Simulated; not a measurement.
# Ti4C2S2, PBE: a self-consistent calculation at fixed positions

Program: an electronic-structure code (development build), plane waves with its own PAW datasets. The cell matches entry 9008971 of the Crystallography Open Database, at 1.036 times its volume per atom.

## Input

Lengths are in Å, energies in eV and positions fractional. Keys for the starting density, mixing and convergence are left out.

```yaml
crystal:
  lattice:
    - [1.623748, 2.812412, 0.0]
    - [-1.623748, 2.812412, 0.0]
    - [0.0, 0.0, 11.330826]
  atoms:
    - { symbol: Ti, position: [0.33333, 0.33334, 0.099] }
    - { symbol: Ti, position: [0.66666, 0.66667, 0.599] }
    - { symbol: Ti, position: [0.33333, 0.33334, 0.401] }
    - { symbol: Ti, position: [0.66667, 0.66667, 0.901] }
    - { symbol: C, position: [0.0, 0.0, 0.0] }
    - { symbol: C, position: [0.0, 0.0, 0.5] }
    - { symbol: S, position: [0.66667, 0.66666, 0.25] }
    - { symbol: S, position: [0.33334, 0.33333, 0.75] }
kpoints:
  mp_grid: { grid: [6, 6, 2], shift: [0.0, 0.0, 0.5] }
magnetization:
  spin_polarized: false
scf:
  occupations: { method: fermi_dirac }
  lower_state_search: "off"
hamiltonian:
  pseudopotentials: { kind: paw }
  xc: pbe
basis:
  ecutwfc: 420
```

## Result

- Free energy: -12314.8640 eV per cell, -1539.3580 eV per atom (its zero depends on the PAW datasets)
- Energy extrapolated to zero smearing: -12314.8348 eV per cell
- Valence electrons: 68
- k-points at the start of the run: 7
- Spin: not polarised

Electrons near each atom are the smooth valence density's integral over a sphere (radii in Å: Ti 1.40, C 1.06, S 1.32). The spheres may overlap, only waves up to 11 Å⁻¹ are summed, and the values aren't ionic charges.

| Atom | Electrons |
|---|---|
| Ti 1 | 11.21 |
| Ti 2 | 11.21 |
| Ti 3 | 11.21 |
| Ti 4 | 11.21 |
| C 5 | 3.87 |
| C 6 | 3.87 |
| S 7 | 5.56 |
| S 8 | 5.56 |

Long-wave Fourier components of the smooth valence density, as its integral over the cell times exp(-iG·r), in electrons:

| h k l | d, Å | Re | Im |
|---|---|---|---|
| 0 0 2 | 5.665 | 10.6 | 0.00 |
| 0 0 4 | 2.833 | -12.6 | 0.00 |
| 0 1 0 | 2.812 | -11.6 | 0.00 |
| 1 0 0 | 2.812 | -11.6 | 0.00 |
| 1 1 0 | 2.812 | -11.6 | 0.00 |
| 0 1 1 | 2.730 | -9.73 | 0.00 |
| 0 1 -1 | 2.730 | 9.73 | 0.00 |
| 1 0 1 | 2.730 | -9.73 | 0.00 |
| 1 0 -1 | 2.730 | 9.73 | 0.00 |
| 1 1 1 | 2.730 | 9.73 | 0.00 |
| 1 1 -1 | 2.730 | -9.73 | 0.00 |
| 0 1 2 | 2.519 | 1.63 | 0.00 |
| 0 1 -2 | 2.519 | 1.63 | 0.00 |
| 1 0 2 | 2.519 | 1.63 | 0.00 |

This state isn't known to be the ground state.
